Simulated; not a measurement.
# F6KAu, Hartree-Fock: a self-consistent calculation at fixed positions

Program: an electronic-structure code (development build), plane waves with its own PAW datasets. The cell is a known structure type with other elements put in, then strained and with its atoms displaced. It was generated, and needn't be a real material.

## Input

Lengths are in Å, energies in eV and positions fractional. Keys for the starting density, mixing and convergence are left out.

```yaml
crystal:
  lattice:
    - [5.192882, -0.01274, -0.014903]
    - [-0.600595, 5.066972, -0.047085]
    - [-0.601007, -0.693676, 4.942917]
  atoms:
    - { symbol: F, position: [0.11448, 0.825798, 0.728913] }
    - { symbol: F, position: [0.723299, 0.077343, 0.795611] }
    - { symbol: F, position: [0.817092, 0.742993, 0.096122] }
    - { symbol: F, position: [0.904232, 0.188093, 0.282465] }
    - { symbol: F, position: [0.289433, 0.92668, 0.205911] }
    - { symbol: F, position: [0.193565, 0.340044, 0.939037] }
    - { symbol: K, position: [0.511569, 0.490192, 0.503779] }
    - { symbol: Au, position: [0.996423, 0.997497, 0.994001] }
kpoints:
  mp_grid: { grid: [2, 2, 2], shift: [0, 0, 0] }
magnetization:
  spin_polarized: false
scf:
  occupations: { method: fermi_dirac }
hamiltonian:
  pseudopotentials: { kind: paw }
  xc: hf
basis:
  ecutwfc: 420
```

## Result

The hybrid ran on the mesh above. Its free energy and density were then corrected to a 4×4×4 mesh, by adding the change that a PBE run showed between the two meshes.

- Free energy: -19329.1465 eV per cell, -2416.1433 eV per atom (its zero depends on the PAW datasets)
- Valence electrons: 70
- k-points at the start of the run: 8
- Spin: not polarised

Electrons near each atom are the smooth valence density's integral over a sphere (radii in Å: F 0.96, K 1.40, Au 1.40). The spheres may overlap, only waves up to 11 Å⁻¹ are summed, and the values aren't ionic charges.

| Atom | Electrons |
|---|---|
| F 1 | 6.99 |
| F 2 | 6.94 |
| F 3 | 7.02 |
| F 4 | 6.92 |
| F 5 | 6.86 |
| F 6 | 6.80 |
| K 7 | 7.76 |
| Au 8 | 20.30 |

Long-wave Fourier components of the smooth valence density, as the integral over the cell of the density times exp(-iG·r), in electrons:

| h k l | d, Å | Re | Im |
|---|---|---|---|
| 1 0 0 | 5.104 | 20.7 | 0.04 |
| 0 1 0 | 5.009 | 21.4 | 0.33 |
| 0 0 1 | 4.934 | 20.9 | -0.50 |
| 1 -1 0 | 3.852 | 17.9 | 1.73 |
| 1 0 -1 | 3.826 | 19.7 | -0.85 |
| 0 1 -1 | 3.810 | 18.2 | 1.46 |
| 1 1 0 | 3.351 | 19.9 | 2.55 |
| 1 0 1 | 3.323 | 20.2 | -1.15 |
| 0 1 1 | 3.280 | 16.1 | 0.72 |
| 1 1 -1 | 3.058 | 10.7 | 1.10 |
| 1 -1 1 | 3.049 | 11.2 | 1.64 |
| 1 -1 -1 | 3.023 | 12.5 | 3.44 |
| 1 1 1 | 2.554 | -17.0 | 5.50 |
| 2 0 0 | 2.552 | 0.05 | 0.73 |

This state isn't known to be the ground state.
